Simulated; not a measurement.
# Ba2Ni2F6, PBE: a self-consistent calculation at fixed positions

Program: an electronic-structure code (development build), plane waves with its own PAW datasets. The cell is a known structure type with other elements put in, at an estimated volume. It was generated, and needn't be a real material.

## Input

Lengths are in Å, energies in eV and positions fractional. Keys for the starting density, mixing and convergence are left out.

```yaml
crystal:
  lattice:
    - [4.04986587, 0.0, 0.0]
    - [0.02318048, 8.09969207, 0.0]
    - [0.01159024, 0.0115605, 4.04983612]
  atoms:
    - { symbol: Ba, position: [0.0, 0.0, 0.0] }
    - { symbol: Ba, position: [0.0, 0.5, 0.0] }
    - { symbol: Ni, position: [0.4893, 0.24465, 0.4893] }
    - { symbol: Ni, position: [0.4893, 0.74465, 0.4893] }
    - { symbol: F, position: [0.5113, 0.25565, 0.02] }
    - { symbol: F, position: [0.5113, 0.75565, 0.02] }
    - { symbol: F, position: [0.02, 0.25565, 0.5113] }
    - { symbol: F, position: [0.02, 0.75565, 0.5113] }
    - { symbol: F, position: [0.5113, 0.01, 0.5113] }
    - { symbol: F, position: [0.5113, 0.51, 0.5113] }
kpoints:
  mp_grid: { grid: [5, 3, 5], shift: [0.5, 0.0, 0.5] }
magnetization:
  spin_polarized: true
  magnetic_field: 323.99
scf:
  occupations: { method: fermi_dirac }
hamiltonian:
  pseudopotentials: { kind: paw }
  xc: pbe
basis:
  ecutwfc: 420
```

## Result

- Free energy: -28434.8623 eV per cell, -2843.4862 eV per atom (its zero depends on the PAW datasets)
- Energy extrapolated to zero smearing: -28434.8081 eV per cell
- Valence electrons: 98
- k-points at the start of the run: 24
- Spin: collinear
- Total spin moment of the cell: about 2.1 μB

Electrons near each atom are the smooth valence density's integral over a sphere (radii in Å: Ba 1.40, Ni 1.38, F 0.96). The spheres may overlap, only waves up to 11 Å⁻¹ are summed, and the values aren't ionic charges. The spin moments are the program's own, from other spheres that don't overlap.

| Atom | Electrons | Spin moment, μB |
|---|---|---|
| Ba 1 | 7.37 | -0.01 |
| Ba 2 | 7.37 | -0.01 |
| Ni 3 | 18.17 | 0.92 |
| Ni 4 | 18.17 | 0.92 |
| F 5 | 6.75 | 0.04 |
| F 6 | 6.75 | 0.04 |
| F 7 | 6.75 | 0.04 |
| F 8 | 6.75 | 0.04 |
| F 9 | 6.75 | 0.03 |
| F 10 | 6.75 | 0.03 |

Long-wave Fourier components of the smooth valence density, as its integral over the cell times exp(-iG·r), in electrons:

| h k l | d, Å | Re | Im |
|---|---|---|---|
| 0 0 1 | 4.050 | -32.3 | -1.82 |
| 1 0 0 | 4.050 | -32.3 | -1.82 |
| 0 2 0 | 4.050 | -32.3 | -1.82 |
| 1 0 1 | 2.868 | 22.4 | 6.23 |
| 0 2 1 | 2.868 | 22.4 | 6.23 |
| 1 2 0 | 2.868 | 22.4 | 6.23 |
| 1 0 -1 | 2.860 | 22.4 | 0.00 |
| 0 2 -1 | 2.860 | 22.3 | 0.00 |
| 1 -2 0 | 2.860 | 22.3 | 0.00 |
| 1 2 1 | 2.345 | 7.36 | -12.2 |
| 1 2 -1 | 2.336 | 7.68 | -4.08 |
| 1 -2 -1 | 2.336 | 7.68 | 4.08 |
| 1 -2 1 | 2.336 | 7.68 | -4.08 |
| 0 0 2 | 2.025 | 47.0 | -1.38 |

This state isn't known to be the ground state.
